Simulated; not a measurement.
# Hg2Bi4Se8, a composed functional: a self-consistent calculation at fixed positions

Program: an electronic-structure code (development build), plane waves with its own PAW datasets. The cell is a known structure type with other elements put in, at an estimated volume. It was generated, and needn't be a real material.

## Input

Lengths are in Å, energies in eV and positions fractional. Keys for the starting density, mixing and convergence are left out.

```yaml
crystal:
  lattice:
    - [0.0, 4.155196, 0.0]
    - [7.251124, -2.077598, 0.0]
    - [-0.469721, 2.077598, -12.610252]
  atoms:
    - { symbol: Hg, position: [0.0, 0.0, 0.0] }
    - { symbol: Hg, position: [0.0, 0.5, 0.5] }
    - { symbol: Bi, position: [0.226, 0.0841, 0.6321] }
    - { symbol: Bi, position: [0.774, 0.9159, 0.3679] }
    - { symbol: Bi, position: [0.3499, 0.5619, 0.8621] }
    - { symbol: Bi, position: [0.6501, 0.4381, 0.1379] }
    - { symbol: Se, position: [0.6859, 0.307, 0.9352] }
    - { symbol: Se, position: [0.3141, 0.693, 0.0648] }
    - { symbol: Se, position: [0.9991, 0.8281, 0.8299] }
    - { symbol: Se, position: [0.0009, 0.1719, 0.1701] }
    - { symbol: Se, position: [0.6244, 0.8208, 0.572] }
    - { symbol: Se, position: [0.3756, 0.1792, 0.428] }
    - { symbol: Se, position: [0.8432, 0.3621, 0.6757] }
    - { symbol: Se, position: [0.1568, 0.6379, 0.3243] }
kpoints:
  mp_grid: { grid: [5, 3, 2], shift: [0.0, 0.5, 0.0] }
magnetization:
  spin_polarized: false
scf:
  occupations: { method: fermi_dirac }
  lower_state_search: "off"
hamiltonian:
  pseudopotentials: { kind: paw }
  xc: { exchange: { rpbe: 0.48, slater: 0.52 }, correlation: pbe }
basis:
  ecutwfc: 420
```

## Result

- Free energy: -119269.5095 eV per cell, -8519.2507 eV per atom (its zero depends on the PAW datasets)
- Energy extrapolated to zero smearing: -119269.5066 eV per cell
- Valence electrons: 228
- k-points at the start of the run: 16
- Spin: not polarised

Electrons near each atom are the smooth valence density's integral over a sphere (radii in Å: Hg 1.40, Bi 1.40, Se 1.40). The spheres may overlap, only waves up to 11 Å⁻¹ are summed, and the values aren't ionic charges.

| Atom | Electrons |
|---|---|
| Hg 1 | 18.65 |
| Hg 2 | 18.63 |
| Bi 3 | 12.69 |
| Bi 4 | 12.69 |
| Bi 5 | 12.68 |
| Bi 6 | 12.68 |
| Se 7 | 14.95 |
| Se 8 | 14.95 |
| Se 9 | 15.04 |
| Se 10 | 15.04 |
| Se 11 | 14.96 |
| Se 12 | 14.96 |
| Se 13 | 15.00 |
| Se 14 | 15.00 |

Long-wave Fourier components of the smooth valence density, as its integral over the cell times exp(-iG·r), in electrons:

| h k l | d, Å | Re | Im |
|---|---|---|---|
| 0 0 1 | 12.610 | 0.78 | 0.00 |
| 0 1 0 | 7.246 | -4.49 | 0.00 |
| 0 1 -1 | 6.386 | 1.46 | 0.00 |
| 0 0 2 | 6.305 | 34.2 | 0.00 |
| 0 1 1 | 6.184 | -1.08 | 0.00 |
| 0 1 -2 | 4.847 | 24.7 | 0.00 |
| 0 1 2 | 4.671 | -12.6 | 0.00 |
| 0 0 3 | 4.203 | 1.82 | 0.00 |
| 1 0 0 | 3.951 | 32.6 | 0.00 |
| 1 -1 1 | 3.951 | 32.6 | 0.00 |
| 1 0 1 | 3.939 | -5.76 | 0.00 |
| 1 -1 0 | 3.939 | -5.76 | 0.00 |
| 0 1 -3 | 3.696 | 24.2 | 0.00 |
| 0 2 0 | 3.623 | 0.15 | 0.00 |

This state isn't known to be the ground state.
